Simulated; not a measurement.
# SeH2Ge, PBE: a self-consistent calculation at fixed positions

Program: an electronic-structure code (development build), plane waves with its own PAW datasets. The cell is a known structure type with other elements put in, then strained and with its atoms displaced. It was generated, and needn't be a real material.

## Input

Lengths are in Å, energies in eV and positions fractional. Keys for the starting density, mixing and convergence are left out.

```yaml
crystal:
  lattice:
    - [0.013383, 2.794817, 2.819042]
    - [2.859739, -0.068571, 2.900996]
    - [2.828971, 2.846003, -0.037803]
  atoms:
    - { symbol: Se, position: [0.520682, 0.439715, 0.522554] }
    - { symbol: H, position: [0.297407, 0.188352, 0.2273] }
    - { symbol: H, position: [0.67391, 0.821068, 0.765824] }
    - { symbol: Ge, position: [0.989448, 0.022615, 0.998232] }
kpoints:
  mp_grid: { grid: [6, 5, 5], shift: [0.0, 0.5, 0.0] }
magnetization:
  spin_polarized: false
scf:
  occupations: { method: cold, width: 0.0307 }
  lower_state_search: "off"
hamiltonian:
  pseudopotentials: { kind: paw }
  xc: pbe
basis:
  ecutwfc: 420
```

## Result

- Free energy: -9792.9190 eV per cell, -2448.2297 eV per atom (its zero depends on the PAW datasets)
- Energy extrapolated to zero smearing: -9792.9189 eV per cell
- Valence electrons: 32
- k-points at the start of the run: 76
- Spin: not polarised

Electrons near each atom are the smooth valence density's integral over a sphere (radii in Å: Se 1.40, H 0.66, Ge 1.40). The spheres may overlap, only waves up to 11 Å⁻¹ are summed, and the values aren't ionic charges.

| Atom | Electrons |
|---|---|
| Se 1 | 14.89 |
| H 2 | 0.56 |
| H 3 | 0.55 |
| Ge 4 | 12.56 |

Long-wave Fourier components of the smooth valence density, as its integral over the cell times exp(-iG·r), in electrons:

| h k l | d, Å | Re | Im |
|---|---|---|---|
| 0 1 0 | 3.368 | -0.13 | -5.76 |
| 0 0 1 | 3.320 | -1.12 | 1.72 |
| 1 1 1 | 3.263 | -1.54 | -1.87 |
| 1 0 0 | 3.243 | -1.82 | 2.07 |
| 1 1 0 | 2.877 | 18.2 | 1.81 |
| 1 0 1 | 2.853 | 18.1 | -2.22 |
| 0 1 1 | 2.837 | 18.2 | 1.25 |
| 0 1 -1 | 2.069 | 15.2 | 2.86 |
| 1 2 1 | 2.036 | 14.9 | 2.25 |
| 1 -1 0 | 2.017 | 14.5 | -2.26 |
| 1 1 2 | 2.006 | 15.9 | -0.57 |
| 1 0 -1 | 2.005 | 15.8 | 0.53 |
| 2 1 1 | 1.985 | 15.7 | -0.03 |
| 1 2 0 | 1.760 | 0.62 | -5.44 |

This state isn't known to be the ground state.
